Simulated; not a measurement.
# Dy2Cs2Cd2Se6, a composed functional +U: a self-consistent calculation at fixed positions

Program: an electronic-structure code (development build), plane waves with its own PAW datasets. The cell is a slab in vacuum. It was generated, and needn't be a real material.

## Input

Lengths are in Å, energies in eV and positions fractional. Keys for the starting density, mixing and convergence are left out.

```yaml
crystal:
  lattice:
    - [11.150805, 0.0, 0.0]
    - [0.014397, -8.257499, 0.0]
    - [0.0, 0.0, 20.4552519]
  atoms:
    - { symbol: Dy, position: [0.043041, 0.129838, 0.5844588] }
    - { symbol: Dy, position: [0.495313, 0.092346, 0.57779405] }
    - { symbol: Cs, position: [0.773662, 0.53977, 0.51521551] }
    - { symbol: Cs, position: [0.209405, 0.456587, 0.4155412] }
    - { symbol: Cd, position: [0.756887, 0.077804, 0.45665695] }
    - { symbol: Cd, position: [0.283666, 0.935774, 0.4706645] }
    - { symbol: Se, position: [0.959168, 0.286047, 0.44813627] }
    - { symbol: Se, position: [0.46069, 0.846971, 0.51618818] }
    - { symbol: Se, position: [0.074125, 0.812338, 0.48884608] }
    - { symbol: Se, position: [0.575856, 0.243343, 0.43867665] }
    - { symbol: Se, position: [0.763119, 0.982666, 0.57436498] }
    - { symbol: Se, position: [0.249722, 0.211006, 0.55122335] }
kpoints:
  mp_grid: { grid: [2, 2, 1], shift: [0.5, 0.5, 0.0] }
magnetization:
  spin_polarized: false
scf:
  occupations: { method: fermi_dirac }
hamiltonian:
  pseudopotentials: { kind: paw }
  xc: { exchange: r2scan, correlation: pbesol }
  hubbard:
    projectors: all-electron-ortho-atomic
    sites: [{ species: Dy, l: f, u_eff: 5.3 }]
efield:
  axis: 3
  dipole_correction: true
basis:
  ecutwfc: 500
```

## Result

- Free energy: -82105.8274 eV per cell, -6842.1523 eV per atom (its zero depends on the PAW datasets)
- Energy extrapolated to zero smearing: -82105.6472 eV per cell
- Valence electrons: 194
- k-points at the start of the run: 2
- Spin: not polarised

Electrons near each atom are the smooth valence density's integral over a sphere (radii in Å: Dy 1.40, Cs 1.40, Cd 1.40, Se 1.40). The spheres may overlap, only waves up to 11 Å⁻¹ are summed, and the values aren't ionic charges.

| Atom | Electrons |
|---|---|
| Dy 1 | 17.85 |
| Dy 2 | 17.89 |
| Cs 3 | 6.70 |
| Cs 4 | 6.70 |
| Cd 5 | 18.71 |
| Cd 6 | 18.81 |
| Se 7 | 14.96 |
| Se 8 | 15.34 |
| Se 9 | 14.92 |
| Se 10 | 14.98 |
| Se 11 | 15.03 |
| Se 12 | 15.22 |

Eigenvalues of the Hubbard occupation matrices (for one spin):

- Dy 1 4f: 0.00 0.00 0.85 1.00 1.00 1.00 1.00
- Dy 2 4f: 0.00 0.00 0.77 1.00 1.00 1.00 1.00

Long-wave Fourier components of the smooth valence density, as the integral over the cell of the density times exp(-iG·r), in electrons:

| h k l | d, Å | Re | Im |
|---|---|---|---|
| 0 0 1 | 20.455 | -180 | 8.17 |
| 1 0 0 | 11.151 | 0.72 | -4.67 |
| 0 0 2 | 10.228 | 142 | -12.4 |
| 1 0 1 | 9.791 | 1.49 | 3.29 |
| 1 0 -1 | 9.791 | -2.07 | 6.51 |
| 0 1 0 | 8.258 | 77.8 | -41.6 |
| 0 1 1 | 7.657 | -70.1 | 53.4 |
| 0 1 -1 | 7.657 | -74.2 | 17.4 |
| 1 0 2 | 7.537 | -4.95 | -2.14 |
| 1 0 -2 | 7.537 | 3.49 | -9.30 |
| 0 0 3 | 6.818 | -90.5 | 10.1 |
| 1 1 0 | 6.642 | -2.26 | -3.04 |
| 1 -1 0 | 6.630 | -26.1 | 6.91 |
| 0 1 2 | 6.425 | 53.9 | -48.1 |

This state isn't known to be the ground state. Spin polarisation was switched off, and a magnetic state may lie much lower.
